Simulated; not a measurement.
# NdBr6H3C3, PBE: a self-consistent calculation at fixed positions

Program: an electronic-structure code (development build), plane waves with its own PAW datasets. The cell is a crystal's, with a point defect. It was generated, and needn't be a real material.

## Input

Lengths are in Å, energies in eV and positions fractional. Keys for the starting density, mixing and convergence are left out.

```yaml
crystal:
  lattice:
    - [6.883936, 4.024446, 1.685246]
    - [-6.909746, 4.019288, 1.797793]
    - [-0.017372, -8.056326, 1.769941]
  atoms:
    - { symbol: Nd, position: [0.813638, 0.821315, 0.819239] }
    - { symbol: Br, position: [0.220161, 0.225298, 0.479691] }
    - { symbol: Br, position: [0.456586, 0.20965, 0.195422] }
    - { symbol: Br, position: [0.23799, 0.473558, 0.230583] }
    - { symbol: H, position: [0.912839, 0.515585, 0.915824] }
    - { symbol: Br, position: [0.925814, 0.912226, 0.514232] }
    - { symbol: Br, position: [0.526873, 0.924684, 0.924507] }
    - { symbol: C, position: [0.192106, 0.646127, 0.199955] }
    - { symbol: C, position: [0.17805, 0.182825, 0.638613] }
    - { symbol: C, position: [0.62172, 0.18436, 0.171683] }
    - { symbol: Br, position: [0.422314, 0.933303, 0.426136] }
    - { symbol: H, position: [0.407789, 0.42167, 0.947565] }
    - { symbol: H, position: [0.941081, 0.419469, 0.42909] }
kpoints:
  mp_grid: { grid: [4, 4, 4], shift: [0.5, 0.5, 0.5] }
magnetization:
  spin_polarized: false
scf:
  occupations: { method: gaussian, width: 0.155 }
  lower_state_search: "off"
hamiltonian:
  pseudopotentials: { kind: paw }
  xc: pbe
basis:
  ecutwfc: 420
```

## Result

- Free energy: -24806.3029 eV per cell, -1908.1771 eV per atom (its zero depends on the PAW datasets)
- Energy extrapolated to zero smearing: -24806.1128 eV per cell
- Valence electrons: 71
- k-points at the start of the run: 32
- Spin: not polarised

Electrons near each atom are the smooth valence density's integral over a sphere (radii in Å: Nd 1.40, Br 1.40, H 0.66, C 1.06). The spheres may overlap, only waves up to 11 Å⁻¹ are summed, and the values aren't ionic charges.

| Atom | Electrons |
|---|---|
| Nd 1 | 11.52 |
| Br 2 | 6.70 |
| Br 3 | 6.94 |
| Br 4 | 6.61 |
| H 5 | 0.52 |
| Br 6 | 6.78 |
| Br 7 | 6.61 |
| C 8 | 4.82 |
| C 9 | 4.58 |
| C 10 | 4.62 |
| Br 11 | 7.28 |
| H 12 | 0.55 |
| H 13 | 0.54 |

Long-wave Fourier components of the smooth valence density, as its integral over the cell times exp(-iG·r), in electrons:

| h k l | d, Å | Re | Im |
|---|---|---|---|
| 1 0 -1 | 6.956 | 8.78 | 0.54 |
| 0 1 -1 | 6.952 | 8.85 | -3.95 |
| 1 -1 0 | 6.896 | 9.46 | 2.72 |
| 0 1 0 | 4.831 | 12.7 | 1.17 |
| 0 0 1 | 4.825 | -2.01 | -3.61 |
| 1 0 0 | 4.781 | -3.16 | -4.40 |
| 1 1 -2 | 4.026 | -5.70 | -4.34 |
| 2 -1 -1 | 3.994 | -5.89 | 5.12 |
| 1 -2 1 | 3.991 | -1.48 | -4.29 |
| 1 -1 -1 | 3.982 | -5.43 | -14.0 |
| 1 1 -1 | 3.954 | -6.57 | 14.5 |
| 1 -1 1 | 3.925 | -8.27 | 16.2 |
| 2 0 -2 | 3.478 | 19.6 | 1.05 |
| 0 2 -2 | 3.476 | 20.6 | 1.17 |

This state isn't known to be the ground state.
